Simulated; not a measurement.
# Re2F12Pb2, PBE: a self-consistent calculation at fixed positions

Program: an electronic-structure code (development build), plane waves with its own PAW datasets. The cell is a known structure type with other elements put in, at an estimated volume. It was generated, and needn't be a real material.

## Input

Lengths are in Å, energies in eV and positions fractional. Keys for the starting density, mixing and convergence are left out.

```yaml
crystal:
  lattice:
    - [4.919832, 0.0, 0.0]
    - [0.0, 4.919832, 0.0]
    - [0.0, 0.0, 8.460977]
  atoms:
    - { symbol: Re, position: [0.0, 0.0, 0.0] }
    - { symbol: Re, position: [0.0, 0.0, 0.5] }
    - { symbol: F, position: [0.196, 0.196, 0.25] }
    - { symbol: F, position: [0.804, 0.196, 0.75] }
    - { symbol: F, position: [0.804, 0.804, 0.25] }
    - { symbol: F, position: [0.196, 0.804, 0.75] }
    - { symbol: F, position: [0.804, 0.804, 0.75] }
    - { symbol: F, position: [0.196, 0.804, 0.25] }
    - { symbol: F, position: [0.196, 0.196, 0.75] }
    - { symbol: F, position: [0.804, 0.196, 0.25] }
    - { symbol: F, position: [0.0, 0.5, 0.5] }
    - { symbol: F, position: [0.5, 0.0, 0.0] }
    - { symbol: F, position: [0.5, 0.5, 0.0] }
    - { symbol: F, position: [0.5, 0.5, 0.5] }
    - { symbol: Pb, position: [0.5, 0.5, 0.25] }
    - { symbol: Pb, position: [0.5, 0.5, 0.75] }
kpoints:
  mp_grid: { grid: [4, 4, 2], shift: [0.5, 0.5, 0.5] }
magnetization:
  spin_polarized: false
scf:
  occupations: { method: fermi_dirac }
  lower_state_search: "off"
hamiltonian:
  pseudopotentials: { kind: paw }
  xc: pbe
basis:
  ecutwfc: 420
```

## Result

- Free energy: -55224.0957 eV per cell, -3451.5060 eV per atom (its zero depends on the PAW datasets)
- Energy extrapolated to zero smearing: -55223.7769 eV per cell
- Valence electrons: 142
- k-points at the start of the run: 3
- Spin: not polarised

Electrons near each atom are the smooth valence density's integral over a sphere (radii in Å: Re 1.40, F 0.96, Pb 1.40). The spheres may overlap, only waves up to 11 Å⁻¹ are summed, and the values aren't ionic charges.

| Atom | Electrons |
|---|---|
| Re 1 | 12.73 |
| Re 2 | 12.73 |
| F 3 | 6.71 |
| F 4 | 6.71 |
| F 5 | 6.71 |
| F 6 | 6.71 |
| F 7 | 6.71 |
| F 8 | 6.71 |
| F 9 | 6.71 |
| F 10 | 6.71 |
| F 11 | 6.61 |
| F 12 | 6.61 |
| F 13 | 6.74 |
| F 14 | 6.74 |
| Pb 15 | 12.19 |
| Pb 16 | 12.19 |

Long-wave Fourier components of the smooth valence density, as its integral over the cell times exp(-iG·r), in electrons:

| h k l | d, Å | Re | Im |
|---|---|---|---|
| 0 1 0 | 4.920 | 5.94 | 0.00 |
| 1 0 0 | 4.920 | 5.94 | 0.00 |
| 0 1 1 | 4.253 | 12.4 | 0.00 |
| 0 1 -1 | 4.253 | 12.4 | 0.00 |
| 1 0 1 | 4.253 | -12.4 | 0.00 |
| 1 0 -1 | 4.253 | -12.4 | 0.00 |
| 0 0 2 | 4.231 | -22.7 | 0.00 |
| 1 1 0 | 3.479 | 40.1 | 0.00 |
| 1 -1 0 | 3.479 | 40.1 | 0.00 |
| 0 1 2 | 3.208 | 6.90 | 0.00 |
| 0 1 -2 | 3.208 | 6.90 | 0.00 |
| 1 0 2 | 3.208 | 6.90 | 0.00 |
| 1 0 -2 | 3.208 | 6.90 | 0.00 |
| 1 1 2 | 2.687 | -3.17 | 0.00 |

This state isn't known to be the ground state.
